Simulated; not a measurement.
# InPd2Er, r2SCAN: a self-consistent calculation at fixed positions

Program: an electronic-structure code (development build), plane waves with its own PAW datasets. The cell is a slab in vacuum. It was generated, and needn't be a real material.

## Input

Lengths are in Å, energies in eV and positions fractional. Keys for the starting density, mixing and convergence are left out.

```yaml
crystal:
  lattice:
    - [4.629456, 0.0, 0.0]
    - [2.261906, 3.966334, 0.0]
    - [0.0, 0.0, 20.45509622]
  atoms:
    - { symbol: In, position: [0.117933, 0.214111, 0.49117692] }
    - { symbol: Pd, position: [0.534308, 0.439881, 0.51911987] }
    - { symbol: Pd, position: [0.803875, 0.792101, 0.41554437] }
    - { symbol: Er, position: [0.84083, 0.7627, 0.58445563] }
kpoints:
  mp_grid: { grid: [5, 5, 1], shift: [0.5, 0.5, 0.0] }
magnetization:
  spin_polarized: false
scf:
  occupations: { method: fermi_dirac }
hamiltonian:
  pseudopotentials: { kind: paw }
  xc: r2scan
efield:
  axis: 3
  dipole_correction: true
basis:
  ecutwfc: 500
```

## Result

- Free energy: -31678.9354 eV per cell, -7919.7338 eV per atom (its zero depends on the PAW datasets)
- Energy extrapolated to zero smearing: -31678.7116 eV per cell
- Valence electrons: 71
- k-points at the start of the run: 13
- Spin: not polarised

Electrons near each atom are the smooth valence density's integral over a sphere (radii in Å: In 1.40, Pd 1.40, Er 1.40). The spheres may overlap, only waves up to 11 Å⁻¹ are summed, and the values aren't ionic charges.

| Atom | Electrons |
|---|---|
| In 1 | 11.59 |
| Pd 2 | 17.39 |
| Pd 3 | 17.01 |
| Er 4 | 19.94 |

Long-wave Fourier components of the smooth valence density, as its integral over the cell times exp(-iG·r), in electrons:

| h k l | d, Å | Re | Im |
|---|---|---|---|
| 0 0 1 | 20.455 | -64.6 | 3.36 |
| 0 0 2 | 10.227 | 47.8 | -5.95 |
| 0 0 3 | 6.818 | -26.1 | 7.38 |
| 0 0 4 | 5.114 | 6.20 | -7.64 |
| 0 0 5 | 4.091 | 6.99 | 6.92 |
| 1 0 0 | 4.021 | 6.86 | 24.2 |
| 1 1 0 | 3.975 | -15.6 | 12.3 |
| 0 1 0 | 3.966 | -6.05 | 15.9 |
| 1 0 1 | 3.946 | -6.25 | -20.1 |
| 1 0 -1 | 3.946 | -3.84 | -20.5 |
| 1 1 1 | 3.902 | 10.3 | -8.77 |
| 1 1 -1 | 3.902 | 14.1 | -10.7 |
| 0 1 1 | 3.894 | 5.06 | -14.7 |
| 0 1 -1 | 3.894 | 8.03 | -9.02 |

This state isn't known to be the ground state.
